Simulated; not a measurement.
# Mg2B2O8, r2SCAN: a self-consistent calculation at fixed positions

Program: an electronic-structure code (development build), plane waves with its own PAW datasets. The cell is a known structure type with other elements put in, then strained and with its atoms displaced. It was generated, and needn't be a real material.

## Input

Lengths are in Å, energies in eV and positions fractional. Keys for the starting density, mixing and convergence are left out.

```yaml
crystal:
  lattice:
    - [-3.100206, 3.158318, 2.781124]
    - [3.144119, -3.160775, 2.833172]
    - [3.142314, 3.202884, -2.783882]
  atoms:
    - { symbol: Mg, position: [0.981983, 0.988101, 0.000186] }
    - { symbol: Mg, position: [0.770967, 0.272428, 0.503194] }
    - { symbol: B, position: [0.510042, 0.505585, 0.992032] }
    - { symbol: B, position: [0.224848, 0.736607, 0.472262] }
    - { symbol: O, position: [0.545522, 0.344002, 0.186538] }
    - { symbol: O, position: [0.079311, 0.38191, 0.286655] }
    - { symbol: O, position: [0.129261, 0.339471, 0.788121] }
    - { symbol: O, position: [0.081787, 0.787889, 0.686872] }
    - { symbol: O, position: [0.21262, 0.91281, 0.310723] }
    - { symbol: O, position: [0.673222, 0.457857, 0.802383] }
    - { symbol: O, position: [0.607982, 0.898873, 0.690183] }
    - { symbol: O, position: [0.676635, 0.873666, 0.211703] }
kpoints:
  mp_grid: { grid: [4, 4, 4], shift: [0.5, 0.5, 0.0] }
magnetization:
  spin_polarized: false
scf:
  occupations: { method: gaussian, width: 0.2004 }
  lower_state_search: "off"
hamiltonian:
  pseudopotentials: { kind: paw }
  xc: r2scan
basis:
  ecutwfc: 500
```

## Result

- Free energy: -8708.0426 eV per cell, -725.6702 eV per atom (its zero depends on the PAW datasets)
- Energy extrapolated to zero smearing: -8707.9074 eV per cell
- Valence electrons: 74
- k-points at the start of the run: 32
- Spin: not polarised

Electrons near each atom are the smooth valence density's integral over a sphere (radii in Å: Mg 1.40, B 1.15, O 0.95). The spheres may overlap, only waves up to 11 Å⁻¹ are summed, and the values aren't ionic charges.

| Atom | Electrons |
|---|---|
| Mg 1 | 9.93 |
| Mg 2 | 10.15 |
| B 3 | 3.92 |
| B 4 | 4.26 |
| O 5 | 5.59 |
| O 6 | 5.64 |
| O 7 | 5.55 |
| O 8 | 5.61 |
| O 9 | 5.67 |
| O 10 | 5.65 |
| O 11 | 5.50 |
| O 12 | 5.58 |

Long-wave Fourier components of the smooth valence density, as its integral over the cell times exp(-iG·r), in electrons:

| h k l | d, Å | Re | Im |
|---|---|---|---|
| 0 0 1 | 4.501 | -0.87 | -0.21 |
| 1 -1 0 | 4.441 | -0.38 | -0.06 |
| 0 1 0 | 4.220 | 3.99 | -4.65 |
| 0 1 -1 | 4.211 | 5.06 | 5.20 |
| 1 0 0 | 4.207 | 7.76 | 7.41 |
| 1 0 -1 | 4.155 | 3.87 | -3.51 |
| 1 -1 1 | 3.180 | 20.3 | 0.03 |
| 1 -1 -1 | 3.143 | 19.7 | 0.10 |
| 1 1 -1 | 2.807 | -0.14 | 3.50 |
| 1 0 1 | 2.550 | -0.69 | 0.59 |
| 0 1 1 | 2.543 | 0.64 | -0.75 |
| 0 1 -2 | 2.537 | 1.34 | -0.35 |
| 1 -2 1 | 2.530 | 1.04 | 1.36 |
| 1 -2 0 | 2.522 | 2.22 | -0.91 |

This state isn't known to be the ground state.
